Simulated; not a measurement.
# Bi2Au2K2, a composed functional: a self-consistent calculation at fixed positions

Program: an electronic-structure code (development build), plane waves with its own PAW datasets. The cell is a known structure type with other elements put in, at an estimated volume. It was generated, and needn't be a real material.

## Input

Lengths are in Å, energies in eV and positions fractional. Keys for the starting density, mixing and convergence are left out.

```yaml
crystal:
  lattice:
    - [2.403513, 4.163006, 0.0]
    - [-2.403513, 4.163006, 0.0]
    - [0.0, 0.0, 9.091634]
  atoms:
    - { symbol: Bi, position: [0.3333, 0.3334, 0.75] }
    - { symbol: Bi, position: [0.6666, 0.6667, 0.25] }
    - { symbol: Au, position: [0.0, 0.0, 0.0] }
    - { symbol: Au, position: [0.0, 0.0, 0.5] }
    - { symbol: K, position: [0.3333, 0.3334, 0.25] }
    - { symbol: K, position: [0.6666, 0.6667, 0.75] }
kpoints:
  mp_grid: { grid: [3, 3, 1], shift: [0, 0, 0] }
magnetization:
  spin_polarized: false
scf:
  occupations: { method: fermi_dirac }
hamiltonian:
  pseudopotentials: { kind: paw }
  xc:
    exchange: pbe
    correlation: pbe
    exx: [{ coeff: 0.259, omega: 0.568 }, { coeff: 0.087 }]
basis:
  ecutwfc: 420
```

## Result

The hybrid ran on the mesh above. Its free energy and density were then corrected to a 4×4×2 mesh, by adding the change that a PBE run showed between the two meshes.

- Free energy: -54173.2211 eV per cell, -9028.8702 eV per atom (its zero depends on the PAW datasets)
- Valence electrons: 86
- k-points at the start of the run: 4
- Spin: not polarised

Electrons near each atom are the smooth valence density's integral over a sphere (radii in Å: Bi 1.40, Au 1.40, K 1.40). The spheres may overlap, only waves up to 11 Å⁻¹ are summed, and the values aren't ionic charges.

| Atom | Electrons |
|---|---|
| Bi 1 | 12.81 |
| Bi 2 | 12.81 |
| Au 3 | 17.64 |
| Au 4 | 17.64 |
| K 5 | 8.08 |
| K 6 | 8.08 |

Long-wave Fourier components of the smooth valence density, as its integral over the cell times exp(-iG·r), in electrons:

| h k l | d, Å | Re | Im |
|---|---|---|---|
| 0 0 2 | 4.546 | -4.75 | 0.00 |
| 0 1 0 | 4.163 | 12.6 | 0.01 |
| 1 0 0 | 4.163 | 12.6 | -0.01 |
| 1 1 0 | 4.163 | 12.6 | 0.00 |
| 0 1 1 | 3.785 | 6.51 | 0.00 |
| 0 1 -1 | 3.785 | -6.51 | 0.00 |
| 1 0 1 | 3.785 | 6.51 | 0.00 |
| 1 0 -1 | 3.785 | -6.51 | 0.00 |
| 1 1 1 | 3.785 | -6.51 | 0.00 |
| 1 1 -1 | 3.785 | 6.51 | 0.00 |
| 0 1 2 | 3.070 | 37.1 | 0.00 |
| 0 1 -2 | 3.070 | 37.1 | 0.00 |
| 1 0 2 | 3.070 | 37.1 | 0.00 |
| 1 0 -2 | 3.070 | 37.1 | 0.00 |

This state isn't known to be the ground state.
